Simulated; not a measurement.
# Be2Se2, r2SCAN: a self-consistent calculation at fixed positions

Program: an electronic-structure code (development build), plane waves with its own PAW datasets. The cell is a crystal's, with a point defect. It was generated, and needn't be a real material.

## Input

Lengths are in Å, energies in eV and positions fractional. Keys for the starting density, mixing and convergence are left out.

```yaml
crystal:
  lattice:
    - [-2.641364, -0.04119, 2.572667]
    - [2.621448, -0.009601, 2.552751]
    - [0.03159, 5.120274, -0.050791]
  atoms:
    - { symbol: Be, position: [0.99983, 0.022085, 0.995079] }
    - { symbol: Se, position: [0.502406, 0.480725, 0.50211] }
    - { symbol: Be, position: [0.005278, 0.508364, 0.248564] }
    - { symbol: Se, position: [0.50221, 0.018829, 0.746634] }
kpoints:
  mp_grid: { grid: [5, 5, 4], shift: [0.5, 0.0, 0.5] }
magnetization:
  spin_polarized: false
scf:
  occupations: { method: gaussian, width: 0.1687 }
  lower_state_search: "off"
hamiltonian:
  pseudopotentials: { kind: paw }
  xc: r2scan
basis:
  ecutwfc: 500
```

## Result

- Free energy: -11139.8603 eV per cell, -2784.9651 eV per atom (its zero depends on the PAW datasets)
- Energy extrapolated to zero smearing: -11139.8525 eV per cell
- Valence electrons: 36
- k-points at the start of the run: 50
- Spin: not polarised

Electrons near each atom are the smooth valence density's integral over a sphere (radii in Å: Be 1.31, Se 1.40). The spheres may overlap, only waves up to 11 Å⁻¹ are summed, and the values aren't ionic charges.

| Atom | Electrons |
|---|---|
| Be 1 | 1.90 |
| Se 2 | 15.55 |
| Be 3 | 1.87 |
| Se 4 | 15.56 |

Long-wave Fourier components of the smooth valence density, as its integral over the cell times exp(-iG·r), in electrons:

| h k l | d, Å | Re | Im |
|---|---|---|---|
| 0 0 1 | 5.119 | -12.6 | 12.5 |
| 1 0 0 | 3.685 | -22.5 | 0.32 |
| 0 1 0 | 3.658 | 0.00 | -2.98 |
| 1 0 -1 | 3.023 | 11.9 | 11.5 |
| 0 1 -1 | 2.984 | 9.69 | -9.84 |
| 0 1 1 | 2.968 | 12.3 | 12.3 |
| 1 0 1 | 2.959 | 11.4 | -11.6 |
| 1 -1 0 | 2.631 | -0.04 | -2.39 |
| 1 1 0 | 2.562 | 0.04 | 2.36 |
| 0 0 2 | 2.560 | 0.01 | -0.77 |
| 1 -1 -1 | 2.352 | -9.60 | 10.0 |
| 1 -1 1 | 2.329 | -7.66 | -7.46 |
| 1 1 -1 | 2.310 | -7.40 | 7.64 |
| 1 1 1 | 2.273 | -9.60 | -9.43 |

This state isn't known to be the ground state.
